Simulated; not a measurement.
# Fe3Si8ClPb4, r2SCAN +U: a self-consistent calculation at fixed positions

Program: an electronic-structure code (development build), plane waves with its own PAW datasets. The cell is a known structure type with other elements put in, at an estimated volume. It was generated, and needn't be a real material.

## Input

Lengths are in Å, energies in eV and positions fractional. Keys for the starting density, mixing and convergence are left out.

```yaml
crystal:
  lattice:
    - [4.1980798, 0.0, 0.0]
    - [0.0, 4.1980798, 0.0]
    - [0.0, 0.0, 16.41489265]
  atoms:
    - { symbol: Fe, position: [0.0, 0.0, 0.5] }
    - { symbol: Si, position: [0.0, 0.5, 0.5] }
    - { symbol: Si, position: [0.5, 0.0, 0.5] }
    - { symbol: Cl, position: [0.0, 0.0, 0.0] }
    - { symbol: Pb, position: [0.5, 0.5, 0.1201] }
    - { symbol: Pb, position: [0.5, 0.5, 0.8799] }
    - { symbol: Pb, position: [0.5, 0.5, 0.3802] }
    - { symbol: Pb, position: [0.5, 0.5, 0.6198] }
    - { symbol: Fe, position: [0.0, 0.0, 0.244] }
    - { symbol: Fe, position: [0.0, 0.0, 0.756] }
    - { symbol: Si, position: [0.0, 0.0, 0.37] }
    - { symbol: Si, position: [0.0, 0.0, 0.63] }
    - { symbol: Si, position: [0.0, 0.5, 0.212] }
    - { symbol: Si, position: [0.5, 0.0, 0.212] }
    - { symbol: Si, position: [0.0, 0.5, 0.788] }
    - { symbol: Si, position: [0.5, 0.0, 0.788] }
kpoints:
  mp_grid: { grid: [4, 4, 2], shift: [0.5, 0.5, 0.5] }
magnetization:
  spin_polarized: false
scf:
  occupations: { method: gaussian, width: 0.2543 }
  lower_state_search: "off"
hamiltonian:
  pseudopotentials: { kind: paw }
  xc: r2scan
  hubbard: { projectors: atomic, sites: [{ species: Fe, l: d, u_eff: 1.74 }] }
basis:
  ecutwfc: 500
```

## Result

- Free energy: -67321.5022 eV per cell, -4207.5939 eV per atom (its zero depends on the PAW datasets)
- Energy extrapolated to zero smearing: -67321.3547 eV per cell
- Valence electrons: 143
- k-points at the start of the run: 3
- Spin: not polarised

Electrons near each atom are the smooth valence density's integral over a sphere (radii in Å: Fe 1.40, Si 1.40, Cl 1.28, Pb 1.40). The spheres may overlap, only waves up to 11 Å⁻¹ are summed, and the values aren't ionic charges.

| Atom | Electrons |
|---|---|
| Fe 1 | 17.47 |
| Si 2 | 3.85 |
| Si 3 | 3.85 |
| Cl 4 | 6.15 |
| Pb 5 | 12.18 |
| Pb 6 | 12.18 |
| Pb 7 | 12.08 |
| Pb 8 | 12.08 |
| Fe 9 | 16.88 |
| Fe 10 | 16.88 |
| Si 11 | 3.74 |
| Si 12 | 3.74 |
| Si 13 | 3.73 |
| Si 14 | 3.73 |
| Si 15 | 3.73 |
| Si 16 | 3.73 |

Eigenvalues of the Hubbard occupation matrices (for one spin):

- Fe 1 3d: 0.74 0.77 0.83 0.86 0.86
- Fe 9 3d: 0.74 0.77 0.82 0.82 0.83
- Fe 10 3d: 0.74 0.77 0.82 0.82 0.83

Long-wave Fourier components of the smooth valence density, as its integral over the cell times exp(-iG·r), in electrons:

| h k l | d, Å | Re | Im |
|---|---|---|---|
| 0 0 1 | 16.415 | -17.0 | 0.00 |
| 0 0 2 | 8.207 | -11.1 | 0.00 |
| 0 0 3 | 5.472 | -20.2 | 0.00 |
| 0 1 0 | 4.198 | 10.6 | 0.00 |
| 1 0 0 | 4.198 | 10.6 | 0.00 |
| 0 0 4 | 4.104 | 11.3 | 0.00 |
| 0 1 1 | 4.067 | -10.1 | 0.00 |
| 0 1 -1 | 4.067 | -10.1 | 0.00 |
| 1 0 1 | 4.067 | -10.1 | 0.00 |
| 1 0 -1 | 4.067 | -10.1 | 0.00 |
| 0 1 2 | 3.737 | -10.8 | 0.00 |
| 0 1 -2 | 3.737 | -10.8 | 0.00 |
| 1 0 2 | 3.737 | -10.8 | 0.00 |
| 1 0 -2 | 3.737 | -10.8 | 0.00 |

This state isn't known to be the ground state.
